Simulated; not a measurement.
# AgHg2F12, r2SCAN: a self-consistent calculation at fixed positions

Program: an electronic-structure code (development build), plane waves with its own PAW datasets. The cell is a known structure type with other elements put in, at an estimated volume. It was generated, and needn't be a real material.

## Input

Lengths are in Å, energies in eV and positions fractional. Keys for the starting density, mixing and convergence are left out.

```yaml
crystal:
  lattice:
    - [5.164471, 0.0, 0.0]
    - [2.259308, 4.909826, 0.0]
    - [0.148439, 2.278536, 8.373204]
  atoms:
    - { symbol: Ag, position: [0.5, 0.5, 0.5] }
    - { symbol: Hg, position: [0.73221, 0.01298, 0.234] }
    - { symbol: Hg, position: [0.26779, 0.98702, 0.766] }
    - { symbol: F, position: [0.3479, 0.2279, 0.2258] }
    - { symbol: F, position: [0.6521, 0.7721, 0.7742] }
    - { symbol: F, position: [0.7739, 0.2253, 0.3719] }
    - { symbol: F, position: [0.2261, 0.7747, 0.6281] }
    - { symbol: F, position: [0.6906, 0.773, 0.1338] }
    - { symbol: F, position: [0.3094, 0.227, 0.8662] }
    - { symbol: F, position: [0.7935, 0.2401, 0.0606] }
    - { symbol: F, position: [0.2065, 0.7599, 0.9394] }
    - { symbol: F, position: [0.6922, 0.7728, 0.431] }
    - { symbol: F, position: [0.3078, 0.2272, 0.569] }
    - { symbol: F, position: [0.1209, 0.792, 0.2899] }
    - { symbol: F, position: [0.8791, 0.208, 0.7101] }
kpoints:
  mp_grid: { grid: [4, 4, 2], shift: [0.5, 0.5, 0.0] }
magnetization:
  spin_polarized: false
scf:
  occupations: { method: fermi_dirac }
  lower_state_search: "off"
hamiltonian:
  pseudopotentials: { kind: paw }
  xc: r2scan
basis:
  ecutwfc: 500
```

## Result

- Free energy: -44951.7280 eV per cell, -2996.7819 eV per atom (its zero depends on the PAW datasets)
- Energy extrapolated to zero smearing: -44951.6162 eV per cell
- Valence electrons: 143
- k-points at the start of the run: 16
- Spin: not polarised

Electrons near each atom are the smooth valence density's integral over a sphere (radii in Å: Ag 1.40, Hg 1.40, F 0.96). The spheres may overlap, only waves up to 11 Å⁻¹ are summed, and the values aren't ionic charges.

| Atom | Electrons |
|---|---|
| Ag 1 | 17.99 |
| Hg 2 | 20.22 |
| Hg 3 | 20.22 |
| F 4 | 6.73 |
| F 5 | 6.73 |
| F 6 | 6.74 |
| F 7 | 6.74 |
| F 8 | 6.74 |
| F 9 | 6.74 |
| F 10 | 6.74 |
| F 11 | 6.74 |
| F 12 | 6.74 |
| F 13 | 6.74 |
| F 14 | 6.74 |
| F 15 | 6.74 |

Long-wave Fourier components of the smooth valence density, as its integral over the cell times exp(-iG·r), in electrons:

| h k l | d, Å | Re | Im |
|---|---|---|---|
| 0 0 1 | 8.373 | -15.3 | 0.00 |
| 0 1 0 | 4.737 | 27.3 | 0.00 |
| 0 1 1 | 4.684 | 14.9 | 0.00 |
| 1 0 0 | 4.669 | -20.9 | 0.00 |
| 1 1 0 | 4.393 | 14.2 | 0.00 |
| 1 0 -1 | 4.258 | -24.0 | 0.00 |
| 0 0 2 | 4.187 | -21.8 | 0.00 |
| 1 1 1 | 4.159 | 23.6 | 0.00 |
| 1 0 1 | 3.919 | 50.5 | 0.00 |
| 0 1 -1 | 3.725 | 17.4 | 0.00 |
| 1 1 -1 | 3.667 | -47.9 | 0.00 |
| 0 1 2 | 3.648 | -47.2 | 0.00 |
| 1 1 2 | 3.291 | 18.3 | 0.00 |
| 1 0 -2 | 3.280 | -16.2 | 0.00 |

This state isn't known to be the ground state.
